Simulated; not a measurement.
# Mn2VGa, LDA: a self-consistent calculation at fixed positions

Program: an electronic-structure code (development build), plane waves with its own PAW datasets. The cell is a known structure type with other elements put in, at an estimated volume, with no exact symmetry. It was generated, and needn't be a real material.

## Input

Lengths are in Å, energies in eV and positions fractional. Keys for the starting density, mixing and convergence are left out.

```yaml
crystal:
  lattice:
    - [0.068435, 3.092225, 3.334745]
    - [3.057451, 0.078894, 3.324286]
    - [3.03951, 3.063824, 0.096835]
  atoms:
    - { symbol: Mn, position: [0.240739, 0.2459, 0.233351], spin: 2.85, spin_axis: [0.0, 0.0, 1.0] }
    - { symbol: Mn, position: [0.74413, 0.781103, 0.764151], spin: 2.85, spin_axis: [0.86603, 0.0, 0.5] }
    - { symbol: V, position: [0.470622, 0.526802, 0.507798] }
    - { symbol: Ga, position: [0.003009, 0.984172, 0.00509] }
kpoints:
  mp_grid: { grid: [5, 5, 5], shift: [0.0, 0.0, 0.0] }
magnetization:
  noncollinear: true
  spin_orbit: false
scf:
  occupations: { method: fermi_dirac, width: 0.0291 }
hamiltonian:
  pseudopotentials: { kind: paw }
  xc: lda
basis:
  ecutwfc: 420
```

## Result

The moments were held by a constraint that the input above leaves out: spin_locking {"lock_directions": true}.

- Free energy: -14248.9757 eV per cell, -3562.2439 eV per atom (its zero depends on the PAW datasets)
- Energy extrapolated to zero smearing: -14248.9710 eV per cell
- Valence electrons: 56
- k-points at the start of the run: 63
- Spin: spinor wavefunctions
- Total spin moment of the cell: about (1.5, 0.0, 2.5) μB

Electrons near each atom are the smooth valence density's integral over a sphere (radii in Å: Mn 1.40, V 1.40, Ga 1.40). The spheres may overlap, only waves up to 11 Å⁻¹ are summed, and the values aren't ionic charges. The spin moments are the program's own, under a smooth weight round each atom that overlaps its neighbours', so an atom can show some of a neighbour's spin and they needn't add up to the total.

| Atom | Electrons | Spin moment (x, y, z), μB |
|---|---|---|
| Mn 1 | 14.45 | -0.01, 0.00, 2.35 |
| Mn 2 | 14.45 | 2.06, 0.00, 1.17 |
| V 3 | 12.15 | -0.61, 0.00, -1.08 |
| Ga 4 | 12.19 | 0.00, 0.00, 0.00 |

Long-wave Fourier components of the smooth valence density, as the integral over the cell of the density times exp(-iG·r), in electrons:

| h k l | d, Å | Re | Im |
|---|---|---|---|
| 1 1 1 | 3.677 | -4.52 | 0.95 |
| 1 0 0 | 3.570 | 1.00 | -1.91 |
| 0 1 0 | 3.556 | 3.22 | 2.34 |
| 0 0 1 | 3.534 | 2.84 | 0.16 |
| 1 1 0 | 3.279 | -3.39 | 1.74 |
| 1 0 1 | 3.037 | -3.33 | -0.47 |
| 0 1 1 | 3.013 | -3.08 | 0.37 |
| 2 1 1 | 2.266 | 30.4 | 1.51 |
| 1 2 1 | 2.249 | 29.5 | -1.98 |
| 0 1 -1 | 2.192 | 29.8 | -1.28 |
| 1 0 -1 | 2.189 | 29.7 | 2.19 |
| 1 1 2 | 2.156 | 28.7 | -0.71 |
| 1 -1 0 | 2.122 | 28.4 | 3.31 |
| 2 2 1 | 1.985 | 6.13 | 0.65 |
